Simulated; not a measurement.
# Pt4Na2, PBE: a self-consistent calculation at fixed positions

Program: an electronic-structure code (development build), plane waves with its own PAW datasets. The cell matches entry 2020042 of the Crystallography Open Database, at 0.982 times its volume per atom.

## Input

Lengths are in Å, energies in eV and positions fractional. Keys for the starting density, mixing and convergence are left out.

```yaml
crystal:
  lattice:
    - [0.0, 3.718404, 3.718404]
    - [3.718404, 0.0, 3.718404]
    - [3.718404, 3.718404, 0.0]
  atoms:
    - { symbol: Pt, position: [0.5, 0.5, 0.5] }
    - { symbol: Pt, position: [0.0, 0.5, 0.5] }
    - { symbol: Pt, position: [0.5, 0.5, 0.0] }
    - { symbol: Pt, position: [0.5, 0.0, 0.5] }
    - { symbol: Na, position: [0.125, 0.125, 0.125] }
    - { symbol: Na, position: [0.875, 0.875, 0.875] }
kpoints:
  mp_grid: { grid: [4, 4, 4], shift: [0.0, 0.0, 0.0] }
magnetization:
  spin_polarized: false
scf:
  occupations: { method: fermi_dirac, width: 0.125 }
  lower_state_search: "off"
hamiltonian:
  pseudopotentials: { kind: paw }
  xc: pbe
basis:
  ecutwfc: 420
```

## Result

- Free energy: -53066.7102 eV per cell, -8844.4517 eV per atom (its zero depends on the PAW datasets)
- Energy extrapolated to zero smearing: -53066.6115 eV per cell
- Valence electrons: 90
- k-points at the start of the run: 8
- Spin: not polarised

Electrons near each atom are the smooth valence density's integral over a sphere (radii in Å: Pt 1.40, Na 1.40). The spheres may overlap, only waves up to 11 Å⁻¹ are summed, and the values aren't ionic charges.

| Atom | Electrons |
|---|---|
| Pt 1 | 17.15 |
| Pt 2 | 17.15 |
| Pt 3 | 17.15 |
| Pt 4 | 17.15 |
| Na 5 | 8.42 |
| Na 6 | 8.42 |

Long-wave Fourier components of the smooth valence density, as its integral over the cell times exp(-iG·r), in electrons:

| h k l | d, Å | Re | Im |
|---|---|---|---|
| 0 1 0 | 4.294 | -17.1 | 0.00 |
| 1 0 0 | 4.294 | -17.1 | 0.00 |
| 0 0 1 | 4.294 | -17.1 | 0.00 |
| 1 1 1 | 4.294 | 17.1 | 0.00 |
| 1 -1 0 | 2.629 | 12.4 | 0.00 |
| 0 1 -1 | 2.629 | 12.4 | 0.00 |
| 1 0 -1 | 2.629 | 12.4 | 0.00 |
| 1 2 1 | 2.629 | -12.4 | 0.00 |
| 2 1 1 | 2.629 | -12.4 | 0.00 |
| 1 1 2 | 2.629 | -12.4 | 0.00 |
| 0 2 1 | 2.242 | -23.5 | 0.00 |
| 1 1 -1 | 2.242 | 23.5 | 0.00 |
| 1 2 0 | 2.242 | -23.5 | 0.00 |
| 1 -1 1 | 2.242 | 23.5 | 0.00 |

This state isn't known to be the ground state.
